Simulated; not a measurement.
# AgNMn3, a composed functional: a self-consistent calculation at fixed positions

Program: an electronic-structure code (development build), plane waves with its own PAW datasets. The cell is strained, with displaced atoms. It was generated, and needn't be a real material.

## Input

Lengths are in Å, energies in eV and positions fractional. Keys for the starting density, mixing and convergence are left out.

```yaml
crystal:
  lattice:
    - [4.13243, 0.070164, 0.039953]
    - [0.070164, 4.19636, -0.022903]
    - [0.039953, -0.022903, 4.098368]
  atoms:
    - { symbol: Ag, position: [0.942278, 0.015786, 0.992623], spin: 0.0 }
    - { symbol: "N", position: [0.512235, 0.50619, 0.481013], spin: 0.0 }
    - { symbol: Mn, position: [0.991052, 0.460589, 0.528479], spin: 4.5 }
    - { symbol: Mn, position: [0.492685, 0.961422, 0.466814], spin: 4.5 }
    - { symbol: Mn, position: [0.533504, 0.486614, 0.994022], spin: 4.5 }
kpoints:
  mp_grid: { grid: [4, 4, 5], shift: [0, 0, 0] }
magnetization:
  spin_polarized: true
scf:
  occupations: { method: fermi_dirac, width: 0.0218 }
hamiltonian:
  pseudopotentials: { kind: paw }
  xc: { exchange: pbesol, correlation: pbesol, exx: { coeff: 0.296 } }
basis:
  ecutwfc: 420
```

## Result

- Free energy: -19563.9189 eV per cell, -3912.7838 eV per atom (its zero depends on the PAW datasets)
- Energy extrapolated to zero smearing: -19563.9189 eV per cell
- Valence electrons: 69
- k-points at the start of the run: 42
- Spin: collinear
- Total spin moment of the cell: about 3.9 μB

Electrons near each atom are the smooth valence density's integral over a sphere (radii in Å: Ag 1.40, N 1.02, Mn 1.40). The spheres may overlap, only waves up to 11 Å⁻¹ are summed, and the values aren't ionic charges. The spin moments are the program's own, from other spheres that don't overlap.

| Atom | Electrons | Spin moment, μB |
|---|---|---|
| Ag 1 | 18.27 | 0.01 |
| N 2 | 5.05 | -0.06 |
| Mn 3 | 14.36 | -3.72 |
| Mn 4 | 14.40 | 3.59 |
| Mn 5 | 14.45 | 3.67 |

Long-wave Fourier components of the smooth valence density, as its integral over the cell times exp(-iG·r), in electrons:

| h k l | d, Å | Re | Im |
|---|---|---|---|
| 0 1 0 | 4.194 | -0.99 | -2.44 |
| 1 0 0 | 4.130 | -1.70 | 8.38 |
| 0 0 1 | 4.098 | -0.50 | 0.32 |
| 1 1 0 | 2.994 | 6.08 | -4.47 |
| 0 1 -1 | 2.948 | 4.54 | 1.03 |
| 1 0 1 | 2.938 | 4.47 | 10.7 |
| 0 1 1 | 2.914 | 6.60 | -5.38 |
| 1 -1 0 | 2.894 | 4.16 | 6.35 |
| 1 0 -1 | 2.881 | 5.26 | 1.65 |
| 1 1 1 | 2.424 | 32.7 | 7.76 |
| 1 1 -1 | 2.410 | 32.9 | 6.27 |
| 1 -1 1 | 2.389 | 31.8 | -0.54 |
| 1 -1 -1 | 2.340 | 31.4 | -1.86 |
| 0 2 0 | 2.097 | 32.7 | 6.83 |

This state isn't known to be the ground state.
